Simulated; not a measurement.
# O6SrAl2B2, r2SCAN: a self-consistent calculation at fixed positions

Program: an electronic-structure code (development build), plane waves with its own PAW datasets. The cell is a crystal's, with a point defect. It was generated, and needn't be a real material.

## Input

Lengths are in Å, energies in eV and positions fractional. Keys for the starting density, mixing and convergence are left out.

```yaml
crystal:
  lattice:
    - [2.505849, 4.269643, 0.02646]
    - [-2.32868, 4.167354, -0.019609]
    - [0.015899, -2.805893, 8.175354]
  atoms:
    - { symbol: O, position: [0.503238, 0.500877, 0.50121] }
    - { symbol: O, position: [0.5264, 0.297884, 0.792653] }
    - { symbol: O, position: [0.946353, 0.533611, 0.800772] }
    - { symbol: O, position: [0.477512, 0.049586, 0.209406] }
    - { symbol: O, position: [0.023864, 0.697582, 0.215226] }
    - { symbol: O, position: [0.673121, 0.490775, 0.216412] }
    - { symbol: Sr, position: [0.987338, 0.024311, 0.004341] }
    - { symbol: Al, position: [0.576161, 0.592794, 0.707095] }
    - { symbol: Al, position: [0.417288, 0.4364, 0.300859] }
    - { symbol: B, position: [0.740601, 0.733758, 0.194303] }
    - { symbol: B, position: [0.280262, 0.246695, 0.802314] }
kpoints:
  mp_grid: { grid: [4, 5, 3], shift: [0.5, 0.0, 0.5] }
magnetization:
  spin_polarized: false
scf:
  occupations: { method: fermi_dirac }
  lower_state_search: "off"
hamiltonian:
  pseudopotentials: { kind: paw }
  xc: r2scan
basis:
  ecutwfc: 500
```

## Result

- Free energy: -8373.6679 eV per cell, -761.2425 eV per atom (its zero depends on the PAW datasets)
- Energy extrapolated to zero smearing: -8373.6679 eV per cell
- Valence electrons: 58
- k-points at the start of the run: 30
- Spin: not polarised

Electrons near each atom are the smooth valence density's integral over a sphere (radii in Å: O 0.95, Sr 1.40, Al 1.40, B 1.15). The spheres may overlap, only waves up to 11 Å⁻¹ are summed, and the values aren't ionic charges.

| Atom | Electrons |
|---|---|
| O 1 | 5.91 |
| O 2 | 5.89 |
| O 3 | 5.88 |
| O 4 | 5.99 |
| O 5 | 6.04 |
| O 6 | 5.93 |
| Sr 7 | 8.01 |
| Al 8 | 3.72 |
| Al 9 | 4.88 |
| B 10 | 5.38 |
| B 11 | 3.73 |

Long-wave Fourier components of the smooth valence density, as its integral over the cell times exp(-iG·r), in electrons:

| h k l | d, Å | Re | Im |
|---|---|---|---|
| 0 0 1 | 8.177 | 10.4 | -5.99 |
| 1 0 0 | 4.219 | -4.23 | 6.25 |
| 1 1 -1 | 4.154 | -1.45 | 0.83 |
| 0 0 2 | 4.088 | -15.8 | -1.41 |
| 0 1 0 | 4.050 | -9.46 | -1.69 |
| 1 0 -1 | 4.011 | 8.33 | 0.19 |
| 1 1 0 | 3.988 | 2.93 | 4.71 |
| 0 1 -1 | 3.921 | 0.81 | 2.75 |
| 1 0 1 | 3.532 | 13.0 | 3.16 |
| 1 1 -2 | 3.472 | 18.7 | -4.43 |
| 0 1 1 | 3.394 | 16.7 | -5.10 |
| 1 1 1 | 3.199 | -4.18 | 1.28 |
| 1 0 -2 | 3.194 | 1.82 | -5.05 |
| 0 1 -2 | 3.178 | 2.88 | 2.84 |

This state isn't known to be the ground state.
